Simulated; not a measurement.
# Th6Ge4, r2SCAN: a self-consistent calculation at fixed positions

Program: an electronic-structure code (development build), plane waves with its own PAW datasets. The cell is strained, with displaced atoms. It was generated, and needn't be a real material.

## Input

Lengths are in Å, energies in eV and positions fractional. Keys for the starting density, mixing and convergence are left out.

```yaml
crystal:
  lattice:
    - [7.979815, 0.013937, 0.051129]
    - [0.013937, 7.852906, -0.014375]
    - [0.02697, -0.007583, 4.32692]
  atoms:
    - { symbol: Th, position: [0.00537, 0.998524, 0.009307] }
    - { symbol: Th, position: [0.519522, 0.464411, 0.993087] }
    - { symbol: Th, position: [0.173367, 0.685564, 0.519163] }
    - { symbol: Th, position: [0.326636, 0.179785, 0.460993] }
    - { symbol: Th, position: [0.803751, 0.288426, 0.522568] }
    - { symbol: Th, position: [0.672828, 0.797802, 0.562764] }
    - { symbol: Ge, position: [0.378397, 0.923452, 0.976832] }
    - { symbol: Ge, position: [0.09822, 0.376446, 0.007119] }
    - { symbol: Ge, position: [0.620148, 0.109271, 0.020742] }
    - { symbol: Ge, position: [0.900566, 0.627939, 0.975248] }
kpoints:
  mp_grid: { grid: [3, 3, 4], shift: [0.5, 0.5, 0.5] }
magnetization:
  spin_polarized: false
scf:
  occupations: { method: fermi_dirac, width: 0.0408 }
  lower_state_search: "off"
hamiltonian:
  pseudopotentials: { kind: paw }
  xc: r2scan
basis:
  ecutwfc: 500
```

## Result

- Free energy: -96684.6384 eV per cell, -9668.4638 eV per atom (its zero depends on the PAW datasets)
- Energy extrapolated to zero smearing: -96684.6188 eV per cell
- Valence electrons: 128
- k-points at the start of the run: 18
- Spin: not polarised

Electrons near each atom are the smooth valence density's integral over a sphere (radii in Å: Th 1.40, Ge 1.40). The spheres may overlap, only waves up to 11 Å⁻¹ are summed, and the values aren't ionic charges.

| Atom | Electrons |
|---|---|
| Th 1 | 8.63 |
| Th 2 | 8.60 |
| Th 3 | 8.48 |
| Th 4 | 8.58 |
| Th 5 | 8.57 |
| Th 6 | 8.50 |
| Ge 7 | 13.23 |
| Ge 8 | 13.09 |
| Ge 9 | 13.31 |
| Ge 10 | 13.18 |

Long-wave Fourier components of the smooth valence density, as its integral over the cell times exp(-iG·r), in electrons:

| h k l | d, Å | Re | Im |
|---|---|---|---|
| 1 0 0 | 7.979 | 1.04 | 1.47 |
| 0 1 0 | 7.853 | 4.49 | -4.18 |
| 1 1 0 | 5.607 | -17.5 | 2.17 |
| 1 -1 0 | 5.587 | -17.6 | -6.59 |
| 0 0 1 | 4.327 | 33.3 | 4.10 |
| 2 0 0 | 3.990 | 5.26 | -3.01 |
| 0 2 0 | 3.926 | 1.60 | -1.81 |
| 1 0 1 | 3.824 | -0.08 | 0.86 |
| 0 1 -1 | 3.795 | 8.93 | -1.14 |
| 0 1 1 | 3.784 | -3.84 | -4.18 |
| 1 0 -1 | 3.784 | 5.16 | -0.14 |
| 2 1 0 | 3.562 | -15.2 | 3.58 |
| 2 -1 0 | 3.552 | 7.87 | 3.98 |
| 1 2 0 | 3.528 | 8.67 | -5.97 |

This state isn't known to be the ground state.
